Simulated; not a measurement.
# N2F6H6Ga2, a composed functional: a self-consistent calculation at fixed positions

Program: an electronic-structure code (development build), plane waves with its own PAW datasets. The cell is a slab in vacuum. It was generated, and needn't be a real material.

## Input

Lengths are in Å, energies in eV and positions fractional. Keys for the starting density, mixing and convergence are left out.

```yaml
crystal:
  lattice:
    - [5.35257, 0.0, 0.0]
    - [-0.095566, -5.560149, 0.0]
    - [0.0, 0.0, 21.43513758]
  atoms:
    - { symbol: "N", position: [0.773894, 0.093506, 0.42229598] }
    - { symbol: "N", position: [0.22077, 0.869034, 0.53393065] }
    - { symbol: F, position: [0.708124, 0.028042, 0.56249824] }
    - { symbol: F, position: [0.26438, 0.289202, 0.44762832] }
    - { symbol: F, position: [0.490489, 0.711181, 0.43566358] }
    - { symbol: F, position: [0.47601, 0.451589, 0.54959671] }
    - { symbol: H, position: [0.705862, 0.100839, 0.46947989] }
    - { symbol: H, position: [0.265772, 0.993443, 0.50613734] }
    - { symbol: H, position: [0.265584, 0.850841, 0.57741556] }
    - { symbol: H, position: [0.72721, 0.255599, 0.39654516] }
    - { symbol: Ga, position: [0.726673, 0.331986, 0.60345484] }
    - { symbol: Ga, position: [0.243682, 0.559528, 0.4928626] }
    - { symbol: H, position: [0.939647, 0.153595, 0.42971372] }
    - { symbol: H, position: [0.053093, 0.896854, 0.54055902] }
    - { symbol: F, position: [0.996036, 0.671211, 0.43321538] }
    - { symbol: F, position: [0.997085, 0.422496, 0.54027346] }
kpoints:
  mp_grid: { grid: [4, 3, 1], shift: [0.0, 0.0, 0.0] }
magnetization:
  spin_polarized: false
scf:
  occupations: { method: fermi_dirac }
  lower_state_search: "off"
hamiltonian:
  pseudopotentials: { kind: paw }
  xc: { exchange: { rpbe: 0.87, pbe: 0.13 }, correlation: pbe }
efield:
  axis: 3
  dipole_correction: true
basis:
  ecutwfc: 420
```

## Result

- Free energy: -13302.4341 eV per cell, -831.4021 eV per atom (its zero depends on the PAW datasets)
- Energy extrapolated to zero smearing: -13302.2817 eV per cell
- Valence electrons: 84
- k-points at the start of the run: 7
- Spin: not polarised

Electrons near each atom are the smooth valence density's integral over a sphere (radii in Å: N 1.02, F 0.96, H 0.66, Ga 1.40). The spheres may overlap, only waves up to 11 Å⁻¹ are summed, and the values aren't ionic charges.

| Atom | Electrons |
|---|---|
| N 1 | 5.24 |
| N 2 | 5.79 |
| F 3 | 6.68 |
| F 4 | 6.73 |
| F 5 | 6.57 |
| F 6 | 6.78 |
| H 7 | 0.85 |
| H 8 | 1.10 |
| H 9 | 1.06 |
| H 10 | 0.82 |
| Ga 11 | 12.15 |
| Ga 12 | 13.60 |
| H 13 | 1.10 |
| H 14 | 1.17 |
| F 15 | 6.59 |
| F 16 | 6.76 |

Long-wave Fourier components of the smooth valence density, as its integral over the cell times exp(-iG·r), in electrons:

| h k l | d, Å | Re | Im |
|---|---|---|---|
| 0 0 1 | 21.435 | -77.0 | 4.04 |
| 0 0 2 | 10.718 | 58.2 | -5.91 |
| 0 0 3 | 7.145 | -33.4 | 4.82 |
| 0 1 0 | 5.560 | -18.1 | -5.88 |
| 0 1 1 | 5.382 | 24.7 | 1.57 |
| 0 1 -1 | 5.382 | 9.36 | 6.26 |
| 0 0 4 | 5.359 | 9.46 | -1.70 |
| 1 0 0 | 5.352 | -0.95 | -1.36 |
| 1 0 1 | 5.192 | -6.86 | 2.10 |
| 1 0 -1 | 5.192 | 7.96 | 6.24 |
| 0 1 2 | 4.936 | -26.7 | 4.30 |
| 0 1 -2 | 4.936 | -1.71 | -2.34 |
| 1 0 2 | 4.788 | 12.6 | -7.87 |
| 1 0 -2 | 4.788 | -11.6 | -14.6 |

This state isn't known to be the ground state.
